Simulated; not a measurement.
# Ga2H2SrTmPd3, r2SCAN: a self-consistent calculation at fixed positions

Program: an electronic-structure code (development build), plane waves with its own PAW datasets. The cell is a stack of two films. It was generated, and needn't be a real material.

## Input

Lengths are in Å, energies in eV and positions fractional. Keys for the starting density, mixing and convergence are left out.

```yaml
crystal:
  lattice:
    - [4.232508, -0.037858, -0.003777]
    - [0.039228, -4.420398, -0.021192]
    - [-0.00755, 0.040877, 8.578275]
  atoms:
    - { symbol: Ga, position: [0.499737, 0.018683, 0.088476] }
    - { symbol: Ga, position: [0.497799, 0.075037, 0.410138] }
    - { symbol: H, position: [0.462713, 0.650345, 0.088153] }
    - { symbol: H, position: [0.489943, 0.441534, 0.408421] }
    - { symbol: Sr, position: [0.993165, 0.524911, 0.248088] }
    - { symbol: Tm, position: [0.894136, 0.466728, 0.634345] }
    - { symbol: Pd, position: [0.407194, 0.946115, 0.619223] }
    - { symbol: Pd, position: [0.384303, 0.467635, 0.829077] }
    - { symbol: Pd, position: [0.906292, 0.964646, 0.844391] }
kpoints:
  mp_grid: { grid: [4, 4, 2], shift: [0.5, 0.5, 0.5] }
magnetization:
  spin_polarized: false
scf:
  occupations: { method: cold, width: 0.0153 }
  lower_state_search: standard
hamiltonian:
  pseudopotentials: { kind: paw }
  xc: r2scan
basis:
  ecutwfc: 500
```

## Result

- Free energy: -45047.2473 eV per cell, -5005.2497 eV per atom (its zero depends on the PAW datasets)
- Energy extrapolated to zero smearing: -45047.2477 eV per cell
- Valence electrons: 115
- k-points at the start of the run: 16
- Spin: not polarised

Electrons near each atom are the smooth valence density's integral over a sphere (radii in Å: Ga 1.40, H 0.66, Sr 1.40, Tm 1.40, Pd 1.40). The spheres may overlap, only waves up to 11 Å⁻¹ are summed, and the values aren't ionic charges.

| Atom | Electrons |
|---|---|
| Ga 1 | 12.02 |
| Ga 2 | 13.22 |
| H 3 | 0.68 |
| H 4 | 0.69 |
| Sr 5 | 8.02 |
| Tm 6 | 21.01 |
| Pd 7 | 17.81 |
| Pd 8 | 17.25 |
| Pd 9 | 17.19 |

Long-wave Fourier components of the smooth valence density, as its integral over the cell times exp(-iG·r), in electrons:

| h k l | d, Å | Re | Im |
|---|---|---|---|
| 0 0 1 | 8.578 | -9.02 | 34.0 |
| 0 1 0 | 4.420 | 7.99 | -3.56 |
| 0 0 2 | 4.289 | -10.9 | -7.50 |
| 1 0 0 | 4.232 | -12.8 | 1.82 |
| 0 1 -1 | 3.944 | 6.64 | 11.9 |
| 0 1 1 | 3.914 | 1.76 | -5.58 |
| 1 0 -1 | 3.798 | 2.05 | -10.9 |
| 1 0 1 | 3.793 | -0.69 | 7.20 |
| 0 1 -2 | 3.093 | 12.9 | -6.28 |
| 1 1 0 | 3.084 | -23.0 | 1.98 |
| 0 1 2 | 3.063 | 20.3 | 2.64 |
| 1 -1 0 | 3.030 | -25.1 | -5.51 |
| 1 0 -2 | 3.015 | -17.9 | 0.96 |
| 1 0 2 | 3.010 | -10.4 | -1.25 |

This state isn't known to be the ground state.
